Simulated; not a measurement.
# I4La4LiBO4Si, PBE: a self-consistent calculation at fixed positions

Program: an electronic-structure code (development build), plane waves with its own PAW datasets. The cell is a stack of two films. It was generated, and needn't be a real material.

## Input

Lengths are in Å, energies in eV and positions fractional. Keys for the starting density, mixing and convergence are left out.

```yaml
crystal:
  lattice:
    - [4.314561, -0.006443, -0.007629]
    - [-2.047113, -3.547702, -0.017005]
    - [-0.0388, 0.123299, 21.712575]
  atoms:
    - { symbol: I, position: [0.32864, 0.736968, 0.141538] }
    - { symbol: I, position: [0.373878, 0.744443, 0.530319] }
    - { symbol: I, position: [0.023238, 0.013835, 0.330127] }
    - { symbol: I, position: [0.044957, 0.039501, 0.725968] }
    - { symbol: La, position: [0.718735, 0.37852, 0.052859] }
    - { symbol: La, position: [0.630007, 0.392781, 0.43826] }
    - { symbol: La, position: [0.677091, 0.404362, 0.240195] }
    - { symbol: La, position: [0.704041, 0.32899, 0.634608] }
    - { symbol: Li, position: [0.238383, 0.399992, 0.924587] }
    - { symbol: B, position: [0.935236, 0.747142, 0.969906] }
    - { symbol: O, position: [0.872443, 0.961732, 0.885051] }
    - { symbol: O, position: [0.533622, 0.183485, 0.951165] }
    - { symbol: O, position: [0.65895, 0.354186, 0.831477] }
    - { symbol: O, position: [0.298696, 0.752203, 0.852806] }
    - { symbol: Si, position: [0.987261, 0.722546, 0.824338] }
kpoints:
  mp_grid: { grid: [5, 5, 1], shift: [0.5, 0.0, 0.5] }
magnetization:
  spin_polarized: false
scf:
  occupations: { method: fermi_dirac }
  lower_state_search: "off"
hamiltonian:
  pseudopotentials: { kind: paw }
  xc: pbe
basis:
  ecutwfc: 420
```

## Result

- Free energy: -58316.2964 eV per cell, -3887.7531 eV per atom (its zero depends on the PAW datasets)
- Energy extrapolated to zero smearing: -58316.0924 eV per cell
- Valence electrons: 146
- k-points at the start of the run: 13
- Spin: not polarised

Electrons near each atom are the smooth valence density's integral over a sphere (radii in Å: I 1.40, La 1.40, Li 1.40, B 1.15, O 0.95, Si 1.40). The spheres may overlap, only waves up to 11 Å⁻¹ are summed, and the values aren't ionic charges.

| Atom | Electrons |
|---|---|
| I 1 | 15.27 |
| I 2 | 15.22 |
| I 3 | 15.22 |
| I 4 | 15.23 |
| La 5 | 8.50 |
| La 6 | 8.31 |
| La 7 | 8.35 |
| La 8 | 8.29 |
| Li 9 | 3.35 |
| B 10 | 2.31 |
| O 11 | 5.51 |
| O 12 | 5.44 |
| O 13 | 5.78 |
| O 14 | 5.85 |
| Si 15 | 7.48 |

Long-wave Fourier components of the smooth valence density, as its integral over the cell times exp(-iG·r), in electrons:

| h k l | d, Å | Re | Im |
|---|---|---|---|
| 0 0 1 | 21.711 | 1.24 | 2.94 |
| 0 0 2 | 10.856 | -5.53 | 3.00 |
| 0 0 3 | 7.237 | -8.97 | 1.44 |
| 0 0 4 | 5.428 | -5.78 | -4.76 |
| 0 0 5 | 4.342 | -21.5 | 13.0 |
| 1 0 0 | 3.740 | -2.11 | -1.40 |
| 1 0 -1 | 3.691 | 0.98 | -2.55 |
| 1 0 1 | 3.680 | -3.70 | 8.72 |
| 1 -1 0 | 3.634 | -5.14 | -11.1 |
| 0 0 6 | 3.619 | 13.1 | -7.11 |
| 1 -1 1 | 3.586 | -7.72 | -1.92 |
| 1 -1 -1 | 3.582 | -8.62 | -8.27 |
| 0 1 0 | 3.551 | 8.61 | 4.46 |
| 1 0 -2 | 3.546 | -16.6 | -13.4 |

This state isn't known to be the ground state.
